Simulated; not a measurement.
# Sr2V2O6, PBE +U: a self-consistent calculation at fixed positions

Program: an electronic-structure code (development build), plane waves with its own PAW datasets. The cell matches entry 1512119 of the Crystallography Open Database, at 0.965 times its volume per atom.

## Input

Lengths are in Å, energies in eV and positions fractional. Keys for the starting density, mixing and convergence are left out.

```yaml
crystal:
  lattice:
    - [7.58895493, 0.0, 0.0]
    - [0.0, 3.79447746, 0.0]
    - [0.0, 0.0, 3.79447746]
  atoms:
    - { symbol: Sr, position: [0.25, 0.5, 0.5] }
    - { symbol: Sr, position: [0.75, 0.5, 0.5] }
    - { symbol: V, position: [0.0, 0.0, 0.0] }
    - { symbol: V, position: [0.5, 0.0, 0.0] }
    - { symbol: O, position: [0.25, 0.0, 0.0] }
    - { symbol: O, position: [0.75, 0.0, 0.0] }
    - { symbol: O, position: [0.0, 0.5, 0.0] }
    - { symbol: O, position: [0.5, 0.5, 0.0] }
    - { symbol: O, position: [0.0, 0.0, 0.5] }
    - { symbol: O, position: [0.5, 0.0, 0.5] }
kpoints:
  mp_grid: { grid: [3, 5, 5], shift: [0.5, 0.5, 0.5] }
magnetization:
  spin_polarized: true
scf:
  occupations: { method: fermi_dirac }
hamiltonian:
  pseudopotentials: { kind: paw }
  xc: pbe
  hubbard:
    projectors: all-electron-ortho-atomic
    sites: [{ species: V, l: d, u_eff: 1.2 }]
basis:
  ecutwfc: 420
```

## Result

- Free energy: -16327.7755 eV per cell, -1632.7775 eV per atom (its zero depends on the PAW datasets)
- Energy extrapolated to zero smearing: -16327.7431 eV per cell
- Valence electrons: 82
- k-points at the start of the run: 38 (the crystal's symmetry wasn't imposed)
- Spin: collinear
- Total spin moment of the cell: about 0.0 μB

Electrons near each atom are the smooth valence density's integral over a sphere (radii in Å: Sr 1.40, V 1.40, O 0.95). The spheres may overlap, only waves up to 11 Å⁻¹ are summed, and the values aren't ionic charges. The spin moments are the program's own, from other spheres that don't overlap.

| Atom | Electrons | Spin moment, μB |
|---|---|---|
| Sr 1 | 8.13 | 0.00 |
| Sr 2 | 8.13 | 0.00 |
| V 3 | 13.78 | -0.29 |
| V 4 | 13.78 | 0.29 |
| O 5 | 5.77 | 0.00 |
| O 6 | 5.77 | 0.00 |
| O 7 | 5.77 | 0.02 |
| O 8 | 5.77 | -0.02 |
| O 9 | 5.77 | 0.02 |
| O 10 | 5.77 | -0.02 |

Long-wave Fourier components of the smooth valence density, as its integral over the cell times exp(-iG·r), in electrons:

| h k l | d, Å | Re | Im |
|---|---|---|---|
| 2 0 0 | 3.795 | 17.2 | 0.00 |
| 0 0 1 | 3.795 | 17.2 | 0.00 |
| 0 1 0 | 3.795 | 17.2 | 0.00 |
| 2 0 1 | 2.683 | 14.8 | 0.00 |
| 2 0 -1 | 2.683 | 14.8 | 0.00 |
| 2 1 0 | 2.683 | 14.8 | 0.00 |
| 2 -1 0 | 2.683 | 14.8 | 0.00 |
| 0 1 1 | 2.683 | 14.8 | 0.00 |
| 0 1 -1 | 2.683 | 14.8 | 0.00 |
| 2 1 1 | 2.191 | -13.7 | 0.00 |
| 2 1 -1 | 2.191 | -13.7 | 0.00 |
| 2 -1 1 | 2.191 | -13.7 | 0.00 |
| 2 -1 -1 | 2.191 | -13.7 | 0.00 |
| 4 0 0 | 1.897 | 31.4 | 0.00 |

This state isn't known to be the ground state.
